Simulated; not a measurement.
# Ru4Te4, LDA: a self-consistent calculation at fixed positions

Program: an electronic-structure code (development build), plane waves with its own PAW datasets. The cell is a known structure type with other elements put in, then strained and with its atoms displaced. It was generated, and needn't be a real material.

## Input

Lengths are in Å, energies in eV and positions fractional. Keys for the starting density, mixing and convergence are left out.

```yaml
crystal:
  lattice:
    - [6.190959, 0.030242, -0.02256]
    - [0.019265, 3.995789, 0.007082]
    - [-0.024085, 0.011869, 6.538215]
  atoms:
    - { symbol: Ru, position: [0.054159, 0.238918, 0.200972], spin: 2, spin_axis: [0.68901, 0.58621, 0.42617] }
    - { symbol: Ru, position: [0.439204, 0.771557, 0.703323], spin: 2, spin_axis: [-0.16577, -0.98246, -0.08539] }
    - { symbol: Ru, position: [0.544243, 0.269769, 0.283977], spin: 2, spin_axis: [-0.81113, -0.31458, -0.49305] }
    - { symbol: Ru, position: [0.948437, 0.753033, 0.789468], spin: 2, spin_axis: [0.02411, -0.25647, -0.96625] }
    - { symbol: Te, position: [0.203093, 0.265082, 0.590603] }
    - { symbol: Te, position: [0.271359, 0.729667, 0.077496] }
    - { symbol: Te, position: [0.720245, 0.24575, 0.917885] }
    - { symbol: Te, position: [0.782075, 0.764777, 0.428402] }
kpoints:
  mp_grid: { grid: [3, 5, 3], shift: [0.5, 0.5, 0.5] }
magnetization:
  noncollinear: true
  spin_orbit: false
scf:
  occupations: { method: fermi_dirac, width: 0.0319 }
hamiltonian:
  pseudopotentials: { kind: paw }
  xc: lda
basis:
  ecutwfc: 420
```

## Result

- Free energy: -50340.6102 eV per cell, -6292.5763 eV per atom (its zero depends on the PAW datasets)
- Energy extrapolated to zero smearing: -50340.5967 eV per cell
- Valence electrons: 128
- k-points at the start of the run: 45
- Spin: spinor wavefunctions, with every site's spin moment under 0.01 μB

Electrons near each atom are the smooth valence density's integral over a sphere (radii in Å: Ru 1.40, Te 1.40). The spheres may overlap, only waves up to 11 Å⁻¹ are summed, and the values aren't ionic charges.

| Atom | Electrons |
|---|---|
| Ru 1 | 15.21 |
| Ru 2 | 15.18 |
| Ru 3 | 15.11 |
| Ru 4 | 15.29 |
| Te 5 | 14.25 |
| Te 6 | 14.30 |
| Te 7 | 14.26 |
| Te 8 | 14.23 |

Long-wave Fourier components of the smooth valence density, as its integral over the cell times exp(-iG·r), in electrons:

| h k l | d, Å | Re | Im |
|---|---|---|---|
| 0 0 1 | 6.538 | 0.83 | 1.75 |
| 1 0 0 | 6.191 | 2.36 | -1.40 |
| 1 0 -1 | 4.512 | 3.99 | -2.26 |
| 1 0 1 | 4.479 | 3.78 | 0.57 |
| 0 1 0 | 3.996 | 0.02 | -0.06 |
| 0 1 1 | 3.415 | -22.1 | 0.02 |
| 0 1 -1 | 3.404 | 20.4 | -3.98 |
| 1 1 0 | 3.372 | 1.14 | 2.41 |
| 1 -1 0 | 3.342 | 0.58 | 2.23 |
| 0 0 2 | 3.269 | -14.5 | -3.47 |
| 2 0 0 | 3.095 | -3.69 | -1.16 |
| 1 1 -1 | 2.998 | 27.9 | 3.77 |
| 1 1 1 | 2.996 | 29.9 | -1.65 |
| 1 -1 -1 | 2.985 | -27.2 | 2.20 |

This state isn't known to be the ground state.
